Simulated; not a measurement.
# EuCo2Al8, a composed functional: a self-consistent calculation at fixed positions

Program: an electronic-structure code (development build), plane waves with its own PAW datasets. The cell is a crystal's, with a point defect. It was generated, and needn't be a real material.

## Input

Lengths are in Å, energies in eV and positions fractional. Keys for the starting density, mixing and convergence are left out.

```yaml
crystal:
  lattice:
    - [7.88829, -0.006068, -0.032455]
    - [-3.9494, 6.695564, 0.101132]
    - [-0.016085, 0.04859, 3.81315]
  atoms:
    - { symbol: Eu, position: [0.003949, 0.986231, 0.979271] }
    - { symbol: Co, position: [0.334542, 0.675963, 0.991773] }
    - { symbol: Co, position: [0.664205, 0.332816, 0.997152] }
    - { symbol: Al, position: [0.493787, 0.99903, 0.987862] }
    - { symbol: Al, position: [0.50385, 0.488862, 0.014372] }
    - { symbol: Al, position: [0.006061, 0.505443, 0.026771] }
    - { symbol: Al, position: [0.221293, 0.428961, 0.476287] }
    - { symbol: Al, position: [0.792337, 0.203614, 0.489628] }
    - { symbol: Al, position: [0.778496, 0.583004, 0.512757] }
    - { symbol: Al, position: [0.225826, 0.803098, 0.522572] }
    - { symbol: Al, position: [0.435653, 0.214362, 0.498365] }
kpoints:
  mp_grid: { grid: [3, 3, 5], shift: [0.5, 0.0, 0.5] }
magnetization:
  spin_polarized: false
scf:
  occupations: { method: fermi_dirac }
  lower_state_search: "off"
hamiltonian:
  pseudopotentials: { kind: paw }
  xc: { exchange: pbe, correlation: pbe }
basis:
  ecutwfc: 420
```

## Result

- Free energy: -23314.2260 eV per cell, -2119.4751 eV per atom (its zero depends on the PAW datasets)
- Energy extrapolated to zero smearing: -23313.7510 eV per cell
- Valence electrons: 75
- k-points at the start of the run: 23
- Spin: not polarised

Electrons near each atom are the smooth valence density's integral over a sphere (radii in Å: Eu 1.40, Co 1.39, Al 1.40). The spheres may overlap, only waves up to 11 Å⁻¹ are summed, and the values aren't ionic charges.

| Atom | Electrons |
|---|---|
| Eu 1 | 14.68 |
| Co 2 | 17.12 |
| Co 3 | 17.40 |
| Al 4 | 2.57 |
| Al 5 | 2.47 |
| Al 6 | 2.43 |
| Al 7 | 2.15 |
| Al 8 | 2.10 |
| Al 9 | 2.17 |
| Al 10 | 2.25 |
| Al 11 | 2.36 |

Long-wave Fourier components of the smooth valence density, as its integral over the cell times exp(-iG·r), in electrons:

| h k l | d, Å | Re | Im |
|---|---|---|---|
| 1 -1 0 | 6.800 | -6.15 | -4.41 |
| 1 0 0 | 6.791 | -4.11 | -1.46 |
| 0 1 0 | 6.691 | -4.63 | -0.34 |
| 2 -1 0 | 3.944 | 39.1 | 0.91 |
| 1 -2 0 | 3.885 | 36.6 | -0.58 |
| 1 1 0 | 3.881 | 39.0 | 0.88 |
| 0 0 1 | 3.812 | 37.3 | 2.28 |
| 2 -2 0 | 3.400 | -1.07 | -3.69 |
| 2 0 0 | 3.396 | -2.20 | 0.00 |
| 1 -1 -1 | 3.354 | -3.66 | -1.84 |
| 0 1 1 | 3.349 | -3.21 | 3.16 |
| 0 2 0 | 3.345 | -3.26 | 2.47 |
| 1 0 1 | 3.332 | -3.52 | 0.73 |
| 1 0 -1 | 3.316 | -4.33 | -0.80 |

This state isn't known to be the ground state.
